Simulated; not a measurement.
# Nb2Cd2, PBE: a self-consistent calculation at fixed positions

Program: an electronic-structure code (development build), plane waves with its own PAW datasets. The cell is a known structure type with other elements put in, then strained and with its atoms displaced. It was generated, and needn't be a real material.

## Input

Lengths are in Å, energies in eV and positions fractional. Keys for the starting density, mixing and convergence are left out.

```yaml
crystal:
  lattice:
    - [2.943055, -0.001309, -0.005164]
    - [-0.001309, 2.944146, 0.002722]
    - [-0.015922, 0.008394, 9.057996]
  atoms:
    - { symbol: Nb, position: [0.984972, 0.472638, 0.606542] }
    - { symbol: Nb, position: [0.524785, 0.977184, 0.382008] }
    - { symbol: Cd, position: [0.982596, 0.497953, 0.140196] }
    - { symbol: Cd, position: [0.499087, 0.002585, 0.873811] }
kpoints:
  mp_grid: { grid: [6, 6, 2], shift: [0.5, 0.5, 0.5] }
magnetization:
  spin_polarized: false
scf:
  occupations: { method: methfessel_paxton, width: 0.0406 }
  lower_state_search: "off"
hamiltonian:
  pseudopotentials: { kind: paw }
  xc: pbe
basis:
  ecutwfc: 420
```

## Result

- Free energy: -25612.6210 eV per cell, -6403.1553 eV per atom (its zero depends on the PAW datasets)
- Energy extrapolated to zero smearing: -25612.6209 eV per cell
- Valence electrons: 66
- k-points at the start of the run: 36
- Spin: not polarised

Electrons near each atom are the smooth valence density's integral over a sphere (radii in Å: Nb 1.40, Cd 1.40). The spheres may overlap, only waves up to 11 Å⁻¹ are summed, and the values aren't ionic charges.

| Atom | Electrons |
|---|---|
| Nb 1 | 11.33 |
| Nb 2 | 11.39 |
| Cd 3 | 18.88 |
| Cd 4 | 18.80 |

Long-wave Fourier components of the smooth valence density, as its integral over the cell times exp(-iG·r), in electrons:

| h k l | d, Å | Re | Im |
|---|---|---|---|
| 0 0 1 | 9.058 | 7.17 | -1.78 |
| 0 0 2 | 4.529 | -0.26 | 0.54 |
| 0 0 3 | 3.019 | -14.7 | 3.64 |
| 0 1 0 | 2.944 | 0.04 | -0.57 |
| 1 0 0 | 2.943 | -0.04 | 3.06 |
| 1 0 -1 | 2.802 | -2.63 | 10.7 |
| 0 1 1 | 2.801 | 2.38 | 11.0 |
| 0 1 -1 | 2.798 | -0.18 | -11.2 |
| 1 0 1 | 2.796 | 0.22 | -11.4 |
| 1 0 -2 | 2.472 | -2.23 | 33.0 |
| 0 1 2 | 2.470 | -0.29 | 32.9 |
| 0 1 -2 | 2.466 | 2.85 | -33.1 |
| 1 0 2 | 2.464 | -0.28 | -32.9 |
| 0 0 4 | 2.264 | -29.1 | 2.35 |

This state isn't known to be the ground state.
